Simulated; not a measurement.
# Dy4Se4Mn2, a composed functional: a self-consistent calculation at fixed positions

Program: an electronic-structure code (development build), plane waves with its own PAW datasets. The cell is a known structure type with other elements put in, then strained and with its atoms displaced. It was generated, and needn't be a real material.

## Input

Lengths are in Å, energies in eV and positions fractional. Keys for the starting density, mixing and convergence are left out.

```yaml
crystal:
  lattice:
    - [-0.007537, -0.011669, 6.093696]
    - [6.947509, -0.089948, -0.008387]
    - [3.394723, 6.256281, -3.062994]
  atoms:
    - { symbol: Dy, position: [0.152905, 0.201829, 0.316004] }
    - { symbol: Dy, position: [0.902816, 0.803297, 0.764397] }
    - { symbol: Dy, position: [0.304058, 0.499974, 0.670298] }
    - { symbol: Dy, position: [0.664591, 0.518803, 0.309782] }
    - { symbol: Se, position: [0.878042, 0.334616, 0.736658] }
    - { symbol: Se, position: [0.130267, 0.670684, 0.239651] }
    - { symbol: Se, position: [0.615334, 0.053409, 0.262851] }
    - { symbol: Se, position: [0.425002, 0.841474, 0.793116] }
    - { symbol: Mn, position: [0.242667, 0.042943, 0.003737] }
    - { symbol: Mn, position: [0.708388, 0.991821, 0.997344] }
kpoints:
  mp_grid: { grid: [4, 3, 3], shift: [0.5, 0.0, 0.5] }
magnetization:
  spin_polarized: false
scf:
  occupations: { method: fermi_dirac }
  lower_state_search: "off"
hamiltonian:
  pseudopotentials: { kind: paw }
  xc: { exchange: { rpbe: 0.16, slater: 0.84 }, correlation: pbe }
basis:
  ecutwfc: 420
```

## Result

- Free energy: -70563.8184 eV per cell, -7056.3818 eV per atom (its zero depends on the PAW datasets)
- Energy extrapolated to zero smearing: -70562.1124 eV per cell
- Valence electrons: 174
- k-points at the start of the run: 18
- Spin: not polarised

Electrons near each atom are the smooth valence density's integral over a sphere (radii in Å: Dy 1.40, Se 1.40, Mn 1.40). The spheres may overlap, only waves up to 11 Å⁻¹ are summed, and the values aren't ionic charges.

| Atom | Electrons |
|---|---|
| Dy 1 | 17.80 |
| Dy 2 | 17.83 |
| Dy 3 | 17.88 |
| Dy 4 | 17.88 |
| Se 5 | 15.02 |
| Se 6 | 15.02 |
| Se 7 | 15.00 |
| Se 8 | 15.04 |
| Mn 9 | 14.35 |
| Mn 10 | 14.28 |

Long-wave Fourier components of the smooth valence density, as its integral over the cell times exp(-iG·r), in electrons:

| h k l | d, Å | Re | Im |
|---|---|---|---|
| 0 0 1 | 6.294 | 9.42 | -0.07 |
| 0 1 0 | 6.150 | 10.1 | 6.56 |
| 0 1 1 | 6.015 | 19.8 | 5.23 |
| 1 0 -1 | 5.493 | -2.50 | -2.51 |
| 1 0 0 | 5.476 | 3.10 | -3.61 |
| 1 -1 -1 | 4.586 | 8.53 | 0.10 |
| 1 1 0 | 4.575 | -9.67 | 0.96 |
| 1 1 -1 | 3.736 | -4.24 | -5.14 |
| 1 -1 0 | 3.732 | -5.33 | 9.44 |
| 1 -1 -2 | 3.682 | 2.10 | -13.5 |
| 1 1 1 | 3.666 | -10.3 | 8.16 |
| 0 1 -1 | 3.634 | 51.5 | 12.2 |
| 0 1 2 | 3.551 | 28.9 | 0.37 |
| 0 2 1 | 3.473 | -46.3 | -11.6 |

This state isn't known to be the ground state.
